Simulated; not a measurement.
# CoCe7O16, PBE +U: a self-consistent calculation at fixed positions

Program: an electronic-structure code (development build), plane waves with its own PAW datasets. The cell is a crystal's, with a point defect. It was generated, and needn't be a real material.

## Input

Lengths are in Å, energies in eV and positions fractional. Keys for the starting density, mixing and convergence are left out.

```yaml
crystal:
  lattice:
    - [0.0, 5.36176485, 5.36176485]
    - [5.36176485, 0.0, 5.36176485]
    - [5.36176485, 5.36176485, 0.0]
  atoms:
    - { symbol: Co, position: [0.0, 0.0, 0.0], spin: 5.0 }
    - { symbol: Ce, position: [0.0, 0.0, 0.5] }
    - { symbol: Ce, position: [0.0, 0.5, 0.0] }
    - { symbol: Ce, position: [0.0, 0.5, 0.5] }
    - { symbol: Ce, position: [0.5, 0.0, 0.0] }
    - { symbol: Ce, position: [0.5, 0.0, 0.5] }
    - { symbol: Ce, position: [0.5, 0.5, 0.0] }
    - { symbol: Ce, position: [0.5, 0.5, 0.5] }
    - { symbol: O, position: [0.125, 0.125, 0.125] }
    - { symbol: O, position: [0.125, 0.125, 0.625] }
    - { symbol: O, position: [0.125, 0.625, 0.125] }
    - { symbol: O, position: [0.125, 0.625, 0.625] }
    - { symbol: O, position: [0.625, 0.125, 0.125] }
    - { symbol: O, position: [0.625, 0.125, 0.625] }
    - { symbol: O, position: [0.625, 0.625, 0.125] }
    - { symbol: O, position: [0.625, 0.625, 0.625] }
    - { symbol: O, position: [0.375, 0.375, 0.375] }
    - { symbol: O, position: [0.375, 0.375, 0.875] }
    - { symbol: O, position: [0.375, 0.875, 0.375] }
    - { symbol: O, position: [0.375, 0.875, 0.875] }
    - { symbol: O, position: [0.875, 0.375, 0.375] }
    - { symbol: O, position: [0.875, 0.375, 0.875] }
    - { symbol: O, position: [0.875, 0.875, 0.375] }
    - { symbol: O, position: [0.875, 0.875, 0.875] }
kpoints:
  mp_grid: { grid: [3, 3, 3], shift: [0.0, 0.0, 0.0] }
magnetization:
  spin_polarized: true
scf:
  occupations: { method: fermi_dirac }
hamiltonian:
  pseudopotentials: { kind: paw }
  xc: pbe
  hubbard:
    projectors: all-electron-ortho-atomic
    sites: [{ species: Co, l: d, u_eff: 3.85 }]
basis:
  ecutwfc: 420
```

## Result

- Free energy: -60263.8750 eV per cell, -2510.9948 eV per atom (its zero depends on the PAW datasets)
- Energy extrapolated to zero smearing: -60263.7000 eV per cell
- Valence electrons: 197
- k-points at the start of the run: 14 (the crystal's symmetry wasn't imposed)
- Spin: collinear
- Total spin moment of the cell: about 1.3 μB

Electrons near each atom are the smooth valence density's integral over a sphere (radii in Å: Co 1.39, Ce 1.40, O 0.95). The spheres may overlap, only waves up to 11 Å⁻¹ are summed, and the values aren't ionic charges. The spin moments are the program's own, from other spheres that don't overlap.

| Atom | Electrons | Spin moment, μB |
|---|---|---|
| Co 1 | 15.78 | 2.60 |
| Ce 2 | 9.53 | 0.01 |
| Ce 3 | 9.53 | 0.01 |
| Ce 4 | 9.53 | 0.01 |
| Ce 5 | 9.53 | 0.01 |
| Ce 6 | 9.53 | 0.01 |
| Ce 7 | 9.53 | 0.01 |
| Ce 8 | 9.51 | 0.00 |
| O 9 | 5.63 | -0.14 |
| O 10 | 5.63 | -0.14 |
| O 11 | 5.63 | -0.14 |
| O 12 | 5.71 | -0.03 |
| O 13 | 5.63 | -0.14 |
| O 14 | 5.71 | -0.03 |
| O 15 | 5.71 | -0.03 |
| O 16 | 5.71 | -0.03 |
| O 17 | 5.71 | -0.03 |
| O 18 | 5.71 | -0.03 |
| O 19 | 5.71 | -0.03 |
| O 20 | 5.63 | -0.14 |
| O 21 | 5.71 | -0.03 |
| O 22 | 5.63 | -0.14 |
| O 23 | 5.63 | -0.14 |
| O 24 | 5.63 | -0.14 |

Eigenvalues of the Hubbard occupation matrices (spin up; spin down):

- Co 1 3d: 0.98 0.98 0.98 1.00 1.00; 0.09 0.09 0.09 1.00 1.00

Long-wave Fourier components of the smooth valence density, as its integral over the cell times exp(-iG·r), in electrons:

| h k l | d, Å | Re | Im |
|---|---|---|---|
| 0 0 1 | 6.191 | 6.24 | 0.00 |
| 0 1 0 | 6.191 | 6.24 | 0.00 |
| 1 0 0 | 6.191 | 6.24 | 0.00 |
| 1 1 1 | 6.191 | 6.24 | 0.00 |
| 0 1 1 | 5.362 | 6.54 | 0.00 |
| 1 0 1 | 5.362 | 6.54 | 0.00 |
| 1 1 0 | 5.362 | 6.54 | 0.00 |
| 0 1 -1 | 3.791 | 7.26 | 0.00 |
| 1 0 -1 | 3.791 | 7.26 | 0.00 |
| 1 1 2 | 3.791 | 7.26 | 0.00 |
| 1 2 1 | 3.791 | 7.26 | 0.00 |
| 1 -1 0 | 3.791 | 7.26 | 0.00 |
| 2 1 1 | 3.791 | 7.26 | 0.00 |
| 0 1 2 | 3.233 | 7.71 | 0.00 |

This state isn't known to be the ground state. An open f shell has many self-consistent states, and a run often ends in a higher one.
